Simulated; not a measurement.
# Sc2Rh6B2Hg2Br2S2, PBE: a self-consistent calculation at fixed positions

Program: an electronic-structure code (development build), plane waves with its own PAW datasets. The cell is a stack of two films. It was generated, and needn't be a real material.

## Input

Lengths are in Å, energies in eV and positions fractional. Keys for the starting density, mixing and convergence are left out.

```yaml
crystal:
  lattice:
    - [4.17189, 0.06343, 0.007104]
    - [-0.091157, -5.964017, -0.085662]
    - [0.026091, 0.218904, 15.472224]
  atoms:
    - { symbol: Sc, position: [0.773584, 0.388941, 0.045781] }
    - { symbol: Sc, position: [0.782835, 0.873665, 0.223092] }
    - { symbol: Rh, position: [0.289608, 0.14253, 0.133747] }
    - { symbol: Rh, position: [0.235584, 0.640315, 0.308059] }
    - { symbol: Rh, position: [0.293979, 0.623209, 0.133134] }
    - { symbol: Rh, position: [0.268184, 0.123206, 0.316993] }
    - { symbol: Rh, position: [0.779814, 0.874665, 0.03877] }
    - { symbol: Rh, position: [0.806655, 0.370387, 0.224132] }
    - { symbol: B, position: [0.25301, 0.870001, 0.044274] }
    - { symbol: B, position: [0.298956, 0.373407, 0.221375] }
    - { symbol: Hg, position: [0.944837, 0.866508, 0.678105] }
    - { symbol: Hg, position: [0.434931, 0.791349, 0.430168] }
    - { symbol: Br, position: [0.971528, 0.557627, 0.568815] }
    - { symbol: Br, position: [0.462074, 0.090673, 0.541273] }
    - { symbol: S, position: [0.914803, 0.145747, 0.777047] }
    - { symbol: S, position: [0.457301, 0.447137, 0.942189] }
kpoints:
  mp_grid: { grid: [4, 3, 2], shift: [0.5, 0.0, 0.0] }
magnetization:
  spin_polarized: false
scf:
  occupations: { method: fermi_dirac }
  lower_state_search: "off"
hamiltonian:
  pseudopotentials: { kind: paw }
  xc: pbe
basis:
  ecutwfc: 420
```

## Result

- Free energy: -77997.7711 eV per cell, -4874.8607 eV per atom (its zero depends on the PAW datasets)
- Energy extrapolated to zero smearing: -77997.5425 eV per cell
- Valence electrons: 196
- k-points at the start of the run: 12
- Spin: not polarised

Electrons near each atom are the smooth valence density's integral over a sphere (radii in Å: Sc 1.40, Rh 1.40, B 1.15, Hg 1.40, Br 1.40, S 1.32). The spheres may overlap, only waves up to 11 Å⁻¹ are summed, and the values aren't ionic charges.

| Atom | Electrons |
|---|---|
| Sc 1 | 9.87 |
| Sc 2 | 9.52 |
| Rh 3 | 16.55 |
| Rh 4 | 16.62 |
| Rh 5 | 16.51 |
| Rh 6 | 16.10 |
| Rh 7 | 16.30 |
| Rh 8 | 16.43 |
| B 9 | 3.00 |
| B 10 | 3.68 |
| Hg 11 | 18.67 |
| Hg 12 | 18.89 |
| Br 13 | 6.06 |
| Br 14 | 6.09 |
| S 15 | 5.13 |
| S 16 | 5.28 |

Long-wave Fourier components of the smooth valence density, as its integral over the cell times exp(-iG·r), in electrons:

| h k l | d, Å | Re | Im |
|---|---|---|---|
| 0 0 1 | 15.467 | 11.2 | -71.5 |
| 0 0 2 | 7.734 | -19.3 | -35.1 |
| 0 1 0 | 5.960 | 13.4 | 23.5 |
| 0 1 -1 | 5.615 | -5.88 | -30.2 |
| 0 1 1 | 5.509 | -14.5 | -3.70 |
| 0 0 3 | 5.156 | 15.6 | -12.5 |
| 0 1 -2 | 4.787 | 1.35 | 16.4 |
| 0 1 2 | 4.657 | -0.51 | 9.89 |
| 1 0 0 | 4.170 | 1.88 | -14.9 |
| 1 0 1 | 4.029 | -25.2 | 37.0 |
| 1 0 -1 | 4.024 | 32.4 | -3.42 |
| 0 1 -3 | 3.955 | -7.86 | 36.5 |
| 0 0 4 | 3.867 | 2.05 | -2.84 |
| 0 1 3 | 3.846 | 33.0 | -1.75 |

This state isn't known to be the ground state.
